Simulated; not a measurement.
# Se6Yb3Ce2, PBE: a self-consistent calculation at fixed positions

Program: an electronic-structure code (development build), plane waves with its own PAW datasets. The system is an isolated atom, molecule or cluster in a periodic box.

## Input

Lengths are in Å, energies in eV and positions fractional. Keys for the starting density, mixing and convergence are left out.

```yaml
crystal:
  lattice:
    - [12.891527, 0.0, 0.0]
    - [0.0, 13.847687, 0.0]
    - [0.0, 0.0, 15.021825]
  atoms:
    - { symbol: Se, position: [0.506378544, 0.514697626, 0.542445267] }
    - { symbol: Yb, position: [0.577484338, 0.695773404, 0.494588671] }
    - { symbol: Yb, position: [0.304855442, 0.569399305, 0.498612962] }
    - { symbol: Se, position: [0.324352762, 0.526287434, 0.322685617] }
    - { symbol: Se, position: [0.602501474, 0.652763171, 0.320096524] }
    - { symbol: Se, position: [0.280525466, 0.614411245, 0.669165792] }
    - { symbol: Ce, position: [0.719474534, 0.429153677, 0.503277999] }
    - { symbol: Se, position: [0.564775245, 0.738844354, 0.667906663] }
    - { symbol: Yb, position: [0.684166282, 0.495366943, 0.240743161] }
    - { symbol: Ce, position: [0.478419529, 0.572365241, 0.759256839] }
    - { symbol: Se, position: [0.637249498, 0.261155646, 0.591594567] }
kpoints:
  mp_grid: { grid: [1, 1, 1], shift: [0.0, 0.0, 0.0] }
magnetization:
  spin_polarized: false
scf:
  occupations: { method: fermi_dirac, width: 0.0497 }
  lower_state_search: "off"
hamiltonian:
  pseudopotentials: { kind: paw }
  xc: pbe
basis:
  ecutwfc: 420
```

## Result

- Free energy: -87352.6493 eV per cell, -7941.1499 eV per atom (its zero depends on the PAW datasets)
- Energy extrapolated to zero smearing: -87352.4336 eV per cell
- Valence electrons: 192
- k-points at the start of the run: 1
- Spin: not polarised

Electrons near each atom are the smooth valence density's integral over a sphere (radii in Å: Se 1.40, Yb 1.40, Ce 1.40). The spheres may overlap, only waves up to 11 Å⁻¹ are summed, and the values aren't ionic charges.

| Atom | Electrons |
|---|---|
| Se 1 | 15.02 |
| Yb 2 | 22.07 |
| Yb 3 | 22.04 |
| Se 4 | 14.81 |
| Se 5 | 14.99 |
| Se 6 | 14.99 |
| Ce 7 | 9.26 |
| Se 8 | 14.98 |
| Yb 9 | 21.98 |
| Ce 10 | 9.26 |
| Se 11 | 14.79 |

Long-wave Fourier components of the smooth valence density, as its integral over the cell times exp(-iG·r), in electrons:

| h k l | d, Å | Re | Im |
|---|---|---|---|
| 0 0 1 | 15.022 | -114 | -1.06 |
| 0 1 0 | 13.848 | -126 | 58.6 |
| 1 0 0 | 12.892 | -114 | 18.2 |
| 0 1 1 | 10.182 | 64.0 | -13.9 |
| 0 1 -1 | 10.182 | 73.7 | -53.4 |
| 1 0 1 | 9.783 | 88.7 | -10.1 |
| 1 0 -1 | 9.783 | 50.0 | 4.98 |
| 1 1 0 | 9.436 | 82.0 | -39.0 |
| 1 -1 0 | 9.436 | 52.2 | 49.4 |
| 1 1 1 | 7.990 | -69.8 | 20.0 |
| 1 1 -1 | 7.990 | -29.5 | 1.57 |
| 1 -1 1 | 7.990 | -50.2 | -62.1 |
| 1 -1 -1 | 7.990 | 0.78 | -20.8 |
| 0 0 2 | 7.511 | 5.89 | -23.8 |

This state isn't known to be the ground state.
